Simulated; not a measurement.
# Au4Sc4, r2SCAN: a self-consistent calculation at fixed positions

Program: an electronic-structure code (development build), plane waves with its own PAW datasets. The cell is a known structure type with other elements put in, at an estimated volume. It was generated, and needn't be a real material.

## Input

Lengths are in Å, energies in eV and positions fractional. Keys for the starting density, mixing and convergence are left out.

```yaml
crystal:
  lattice:
    - [3.709412, 0.0, 0.0]
    - [-1.854706, 3.212446, 0.0]
    - [0.0, 0.0, 12.315514]
  atoms:
    - { symbol: Au, position: [0.3333, 0.6667, 0.25] }
    - { symbol: Au, position: [0.6666, 0.3333, 0.75] }
    - { symbol: Au, position: [0.0, 0.0, 0.0] }
    - { symbol: Au, position: [0.0, 0.0, 0.5] }
    - { symbol: Sc, position: [0.3333, 0.6667, 0.6183] }
    - { symbol: Sc, position: [0.6666, 0.3333, 0.1183] }
    - { symbol: Sc, position: [0.3333, 0.6667, 0.8817] }
    - { symbol: Sc, position: [0.6667, 0.3334, 0.3817] }
kpoints:
  mp_grid: { grid: [6, 6, 2], shift: [0.0, 0.0, 0.0] }
magnetization:
  spin_polarized: false
scf:
  occupations: { method: fermi_dirac }
  lower_state_search: "off"
hamiltonian:
  pseudopotentials: { kind: paw }
  xc: r2scan
basis:
  ecutwfc: 500
```

## Result

- Free energy: -61219.7857 eV per cell, -7652.4732 eV per atom (its zero depends on the PAW datasets)
- Energy extrapolated to zero smearing: -61219.6891 eV per cell
- Valence electrons: 120
- k-points at the start of the run: 40
- Spin: not polarised

Electrons near each atom are the smooth valence density's integral over a sphere (radii in Å: Au 1.40, Sc 1.40). The spheres may overlap, only waves up to 11 Å⁻¹ are summed, and the values aren't ionic charges.

| Atom | Electrons |
|---|---|
| Au 1 | 18.13 |
| Au 2 | 18.13 |
| Au 3 | 18.28 |
| Au 4 | 18.28 |
| Sc 5 | 9.83 |
| Sc 6 | 9.83 |
| Sc 7 | 9.83 |
| Sc 8 | 9.83 |

Long-wave Fourier components of the smooth valence density, as the integral over the cell of the density times exp(-iG·r), in electrons:

| h k l | d, Å | Re | Im |
|---|---|---|---|
| 0 0 2 | 6.158 | 3.15 | 0.00 |
| 0 1 0 | 3.212 | -0.85 | 0.00 |
| 1 0 0 | 3.212 | -0.86 | -0.01 |
| 1 -1 0 | 3.212 | -0.86 | -0.01 |
| 0 1 1 | 3.108 | 5.76 | 0.00 |
| 0 1 -1 | 3.108 | -5.75 | 0.00 |
| 1 0 1 | 3.108 | -5.75 | -0.01 |
| 1 0 -1 | 3.108 | 5.75 | 0.00 |
| 1 -1 1 | 3.108 | 5.75 | 0.00 |
| 1 -1 -1 | 3.108 | -5.75 | 0.00 |
| 0 0 4 | 3.079 | 22.6 | 0.00 |
| 0 1 2 | 2.848 | 32.4 | 0.00 |
| 0 1 -2 | 2.848 | 32.4 | 0.00 |
| 1 0 2 | 2.848 | 32.4 | 0.01 |

This state isn't known to be the ground state.
